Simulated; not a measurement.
# Gd2As2Mn2F2, r2SCAN: a self-consistent calculation at fixed positions

Program: an electronic-structure code (development build), plane waves with its own PAW datasets. The cell is a known structure type with other elements put in, at an estimated volume. It was generated, and needn't be a real material.

## Input

Lengths are in Å, energies in eV and positions fractional. Keys for the starting density, mixing and convergence are left out.

```yaml
crystal:
  lattice:
    - [4.03142027, 0.0, 0.0]
    - [0.0, 4.03142027, 0.0]
    - [0.0, 0.0, 8.88358671]
  atoms:
    - { symbol: Gd, position: [0.5, 0.0, 0.34531] }
    - { symbol: Gd, position: [0.0, 0.5, 0.65469] }
    - { symbol: As, position: [0.0, 0.5, 0.1684] }
    - { symbol: As, position: [0.5, 0.0, 0.8316] }
    - { symbol: Mn, position: [0.0, 0.0, 0.0] }
    - { symbol: Mn, position: [0.5, 0.5, 0.0] }
    - { symbol: F, position: [0.5, 0.5, 0.5] }
    - { symbol: F, position: [0.0, 0.0, 0.5] }
kpoints:
  mp_grid: { grid: [5, 5, 2], shift: [0.0, 0.0, 0.5] }
magnetization:
  spin_polarized: false
scf:
  occupations: { method: cold, width: 0.083 }
hamiltonian:
  pseudopotentials: { kind: paw }
  xc: r2scan
basis:
  ecutwfc: 500
```

## Result

- Free energy: -37841.1790 eV per cell, -4730.1474 eV per atom (its zero depends on the PAW datasets)
- Energy extrapolated to zero smearing: -37841.2143 eV per cell
- Valence electrons: 110
- k-points at the start of the run: 25 (the crystal's symmetry wasn't imposed)
- Spin: not polarised

Electrons near each atom are the smooth valence density's integral over a sphere (radii in Å: Gd 1.40, As 1.40, Mn 1.40, F 0.96). The spheres may overlap, only waves up to 11 Å⁻¹ are summed, and the values aren't ionic charges.

| Atom | Electrons |
|---|---|
| Gd 1 | 15.82 |
| Gd 2 | 15.82 |
| As 3 | 14.27 |
| As 4 | 14.27 |
| Mn 5 | 14.46 |
| Mn 6 | 14.46 |
| F 7 | 6.76 |
| F 8 | 6.77 |

Long-wave Fourier components of the smooth valence density, as its integral over the cell times exp(-iG·r), in electrons:

| h k l | d, Å | Re | Im |
|---|---|---|---|
| 0 0 1 | 8.884 | 10.3 | 0.00 |
| 0 0 2 | 4.442 | 14.8 | 0.00 |
| 0 1 1 | 3.671 | -0.02 | -0.43 |
| 0 1 -1 | 3.671 | -0.01 | 0.43 |
| 1 0 1 | 3.671 | -0.01 | 0.43 |
| 1 0 -1 | 3.671 | -0.02 | -0.43 |
| 0 1 2 | 2.985 | 0.02 | 36.8 |
| 0 1 -2 | 2.985 | 0.02 | -36.8 |
| 1 0 2 | 2.985 | 0.02 | -36.8 |
| 1 0 -2 | 2.985 | 0.02 | 36.8 |
| 0 0 3 | 2.961 | 10.2 | 0.00 |
| 1 1 0 | 2.851 | -9.02 | 0.00 |
| 1 -1 0 | 2.851 | -9.02 | 0.00 |
| 1 1 1 | 2.714 | 10.8 | 0.00 |

A later search on this cell and these settings reached a lower state, so the state above isn't the ground state.
